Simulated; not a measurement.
# Hg2Ce2Cs2Se6, PBE: a self-consistent calculation at fixed positions

Program: an electronic-structure code (development build), plane waves with its own PAW datasets. The cell is strained, with displaced atoms. It was generated, and needn't be a real material.

## Input

Lengths are in Å, energies in eV and positions fractional. Keys for the starting density, mixing and convergence are left out.

```yaml
crystal:
  lattice:
    - [4.440602, 0.009352, 0.000255]
    - [2.203438, -7.982975, 0.005389]
    - [-0.000659, 0.007554, -11.500562]
  atoms:
    - { symbol: Hg, position: [0.470181, 0.093775, 0.755623] }
    - { symbol: Hg, position: [0.514761, 0.912793, 0.245835] }
    - { symbol: Ce, position: [0.006979, 0.990852, 0.987041] }
    - { symbol: Ce, position: [0.990356, 0.006212, 0.503058] }
    - { symbol: Cs, position: [0.747722, 0.503537, 0.743733] }
    - { symbol: Cs, position: [0.238166, 0.492468, 0.252612] }
    - { symbol: Se, position: [0.336525, 0.27032, 0.937941] }
    - { symbol: Se, position: [0.649574, 0.755128, 0.438721] }
    - { symbol: Se, position: [0.627877, 0.752972, 0.045199] }
    - { symbol: Se, position: [0.386657, 0.25741, 0.551214] }
    - { symbol: Se, position: [0.037383, 0.871318, 0.74359] }
    - { symbol: Se, position: [0.914336, 0.147227, 0.248915] }
kpoints:
  mp_grid: { grid: [4, 3, 2], shift: [0.0, 0.5, 0.5] }
magnetization:
  spin_polarized: false
scf:
  occupations: { method: fermi_dirac }
  lower_state_search: "off"
hamiltonian:
  pseudopotentials: { kind: paw }
  xc: pbe
basis:
  ecutwfc: 420
```

## Result

- Free energy: -84948.3099 eV per cell, -7079.0258 eV per atom (its zero depends on the PAW datasets)
- Energy extrapolated to zero smearing: -84947.9762 eV per cell
- Valence electrons: 178
- k-points at the start of the run: 12
- Spin: not polarised

Electrons near each atom are the smooth valence density's integral over a sphere (radii in Å: Hg 1.40, Ce 1.40, Cs 1.40, Se 1.40). The spheres may overlap, only waves up to 11 Å⁻¹ are summed, and the values aren't ionic charges.

| Atom | Electrons |
|---|---|
| Hg 1 | 18.63 |
| Hg 2 | 18.58 |
| Ce 3 | 9.23 |
| Ce 4 | 9.25 |
| Cs 5 | 6.69 |
| Cs 6 | 6.68 |
| Se 7 | 15.00 |
| Se 8 | 15.04 |
| Se 9 | 15.02 |
| Se 10 | 15.01 |
| Se 11 | 15.04 |
| Se 12 | 14.95 |

Long-wave Fourier components of the smooth valence density, as its integral over the cell times exp(-iG·r), in electrons:

| h k l | d, Å | Re | Im |
|---|---|---|---|
| 0 0 1 | 11.501 | 0.31 | 1.70 |
| 0 1 0 | 7.988 | 54.2 | -1.70 |
| 0 1 -1 | 6.564 | -16.6 | 0.59 |
| 0 1 1 | 6.556 | 15.9 | 1.85 |
| 0 0 2 | 5.750 | -14.3 | 3.54 |
| 0 1 -2 | 4.670 | -20.5 | 2.74 |
| 0 1 2 | 4.664 | -18.9 | 2.54 |
| 1 0 0 | 4.283 | -25.9 | 2.61 |
| 1 1 0 | 4.274 | -30.5 | 3.77 |
| 1 0 1 | 4.014 | 17.8 | -2.00 |
| 1 0 -1 | 4.013 | -17.5 | -5.28 |
| 1 1 -1 | 4.007 | 24.1 | -4.16 |
| 1 1 1 | 4.005 | -28.5 | -4.07 |
| 0 2 0 | 3.994 | -19.4 | 6.15 |

This state isn't known to be the ground state.
